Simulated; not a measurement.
# PtCoF6, PBE +U: a self-consistent calculation at fixed positions

Program: an electronic-structure code (development build), plane waves with its own PAW datasets. The cell is strained, with displaced atoms. It was generated, and needn't be a real material.

## Input

Lengths are in Å, energies in eV and positions fractional. Keys for the starting density, mixing and convergence are left out.

```yaml
crystal:
  lattice:
    - [4.82641, -0.010045, 0.039675]
    - [-2.421904, 4.114277, -0.073587]
    - [0.042327, -2.796641, 4.560424]
  atoms:
    - { symbol: Pt, position: [0.963419, 0.983983, 0.992443] }
    - { symbol: Co, position: [0.508352, 0.981444, 0.489245] }
    - { symbol: F, position: [0.216072, 0.842873, 0.758936] }
    - { symbol: F, position: [0.898696, 0.099517, 0.696425] }
    - { symbol: F, position: [0.689704, 0.560395, 0.787885] }
    - { symbol: F, position: [0.754615, 0.055921, 0.222859] }
    - { symbol: F, position: [0.11152, 0.881543, 0.200475] }
    - { symbol: F, position: [0.34651, 0.467927, 0.217845] }
kpoints:
  mp_grid: { grid: [5, 5, 4], shift: [0.0, 0.5, 0.0] }
magnetization:
  spin_polarized: true
scf:
  occupations: { method: fermi_dirac, width: 0.0589 }
hamiltonian:
  pseudopotentials: { kind: paw }
  xc: pbe
  hubbard:
    projectors: all-electron-ortho-atomic
    sites: [{ species: Co, l: d, u_eff: 4.24 }]
basis:
  ecutwfc: 420
```

## Result

- Free energy: -22483.6750 eV per cell, -2810.4594 eV per atom (its zero depends on the PAW datasets)
- Energy extrapolated to zero smearing: -22483.6750 eV per cell
- Valence electrons: 77
- k-points at the start of the run: 51
- Spin: collinear
- Total spin moment of the cell: about 3.0 μB

Electrons near each atom are the smooth valence density's integral over a sphere (radii in Å: Pt 1.40, Co 1.39, F 0.96). The spheres may overlap, only waves up to 11 Å⁻¹ are summed, and the values aren't ionic charges. The spin moments are the program's own, from other spheres that don't overlap.

| Atom | Electrons | Spin moment, μB |
|---|---|---|
| Pt 1 | 21.20 | 0.02 |
| Co 2 | 16.86 | 2.49 |
| F 3 | 6.82 | 0.03 |
| F 4 | 6.78 | 0.04 |
| F 5 | 7.40 | 0.02 |
| F 6 | 7.19 | 0.03 |
| F 7 | 6.96 | 0.01 |
| F 8 | 6.90 | 0.04 |

Eigenvalues of the Hubbard occupation matrices (spin up; spin down):

- Co 2 3d: 0.99 0.99 1.00 1.00 1.00; 0.05 0.10 0.11 0.99 1.00

Long-wave Fourier components of the smooth valence density, as the integral over the cell of the density times exp(-iG·r), in electrons:

| h k l | d, Å | Re | Im |
|---|---|---|---|
| 0 0 1 | 4.523 | 3.47 | -0.29 |
| 1 0 0 | 3.973 | 4.08 | 4.06 |
| 0 1 -1 | 3.960 | 0.64 | 4.08 |
| 1 -1 0 | 3.955 | 4.15 | 5.01 |
| 1 -1 1 | 3.595 | 33.1 | -3.91 |
| 1 0 -1 | 3.541 | 29.1 | -3.25 |
| 0 1 0 | 3.475 | 31.4 | 7.07 |
| 0 1 -2 | 2.649 | 18.5 | 2.30 |
| 1 0 1 | 2.629 | 14.8 | 3.66 |
| 1 -1 -1 | 2.597 | 15.1 | -3.27 |
| 2 -1 0 | 2.413 | 8.69 | 1.81 |
| 1 -2 1 | 2.386 | 6.62 | -4.50 |
| 1 1 -1 | 2.378 | 4.78 | 1.91 |
| 1 -1 2 | 2.303 | -1.11 | 0.76 |

This state isn't known to be the ground state.
